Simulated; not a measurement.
# TeV2O2, PBE: a self-consistent calculation at fixed positions

Program: an electronic-structure code (development build), plane waves with its own PAW datasets. The cell is a known structure type with other elements put in, then strained and with its atoms displaced. It was generated, and needn't be a real material.

## Input

Lengths are in Å, energies in eV and positions fractional. Keys for the starting density, mixing and convergence are left out.

```yaml
crystal:
  lattice:
    - [-0.004914, 3.463073, 0.002479]
    - [3.496403, -0.004914, -0.000498]
    - [1.746533, 1.725151, -5.509265]
  atoms:
    - { symbol: Te, position: [0.975052, 0.028403, 0.980685], spin: 0.0 }
    - { symbol: V, position: [0.351265, 0.329704, 0.294106], spin: 2.0 }
    - { symbol: V, position: [0.64889, 0.631708, 0.700432], spin: 2.0 }
    - { symbol: O, position: [0.317999, 0.742417, 0.47132], spin: 0.0 }
    - { symbol: O, position: [0.737974, 0.259225, 0.475476], spin: 0.0 }
kpoints:
  mp_grid: { grid: [5, 5, 3], shift: [0.0, 0.0, 0.0] }
magnetization:
  spin_polarized: true
  magnetic_field: 3.44
scf:
  occupations: { method: fermi_dirac }
hamiltonian:
  pseudopotentials: { kind: paw }
  xc: pbe
basis:
  ecutwfc: 420
```

## Result

- Free energy: -13940.6995 eV per cell, -2788.1399 eV per atom (its zero depends on the PAW datasets)
- Energy extrapolated to zero smearing: -13940.6440 eV per cell
- Valence electrons: 54
- k-points at the start of the run: 38
- Spin: collinear
- Total spin moment of the cell: about 3.6 μB

Electrons near each atom are the smooth valence density's integral over a sphere (radii in Å: Te 1.40, V 1.40, O 0.95). The spheres may overlap, only waves up to 11 Å⁻¹ are summed, and the values aren't ionic charges. The spin moments are the program's own, from other spheres that don't overlap.

| Atom | Electrons | Spin moment, μB |
|---|---|---|
| Te 1 | 14.28 | -0.08 |
| V 2 | 12.56 | 1.33 |
| V 3 | 12.24 | 1.46 |
| O 4 | 5.71 | -0.07 |
| O 5 | 5.71 | -0.07 |

Long-wave Fourier components of the smooth valence density, as its integral over the cell times exp(-iG·r), in electrons:

| h k l | d, Å | Re | Im |
|---|---|---|---|
| 0 0 1 | 5.510 | -4.05 | -0.32 |
| 0 1 1 | 3.333 | 0.11 | -2.02 |
| 0 1 0 | 3.332 | -0.72 | -3.08 |
| 1 0 0 | 3.305 | -2.78 | 2.04 |
| 1 0 1 | 3.302 | 1.43 | 2.60 |
| 0 0 2 | 2.755 | 3.50 | 4.45 |
| 0 1 2 | 2.533 | 20.8 | 2.42 |
| 0 1 -1 | 2.532 | 21.6 | -0.96 |
| 1 0 -1 | 2.522 | 23.4 | -0.65 |
| 1 0 2 | 2.518 | 19.2 | 3.26 |
| 1 -1 0 | 2.464 | 14.2 | 2.03 |
| 1 1 1 | 2.457 | 14.2 | 2.84 |
| 1 -1 -1 | 2.250 | 9.52 | -0.24 |
| 1 -1 1 | 2.248 | 8.99 | 3.43 |

This state isn't known to be the ground state.
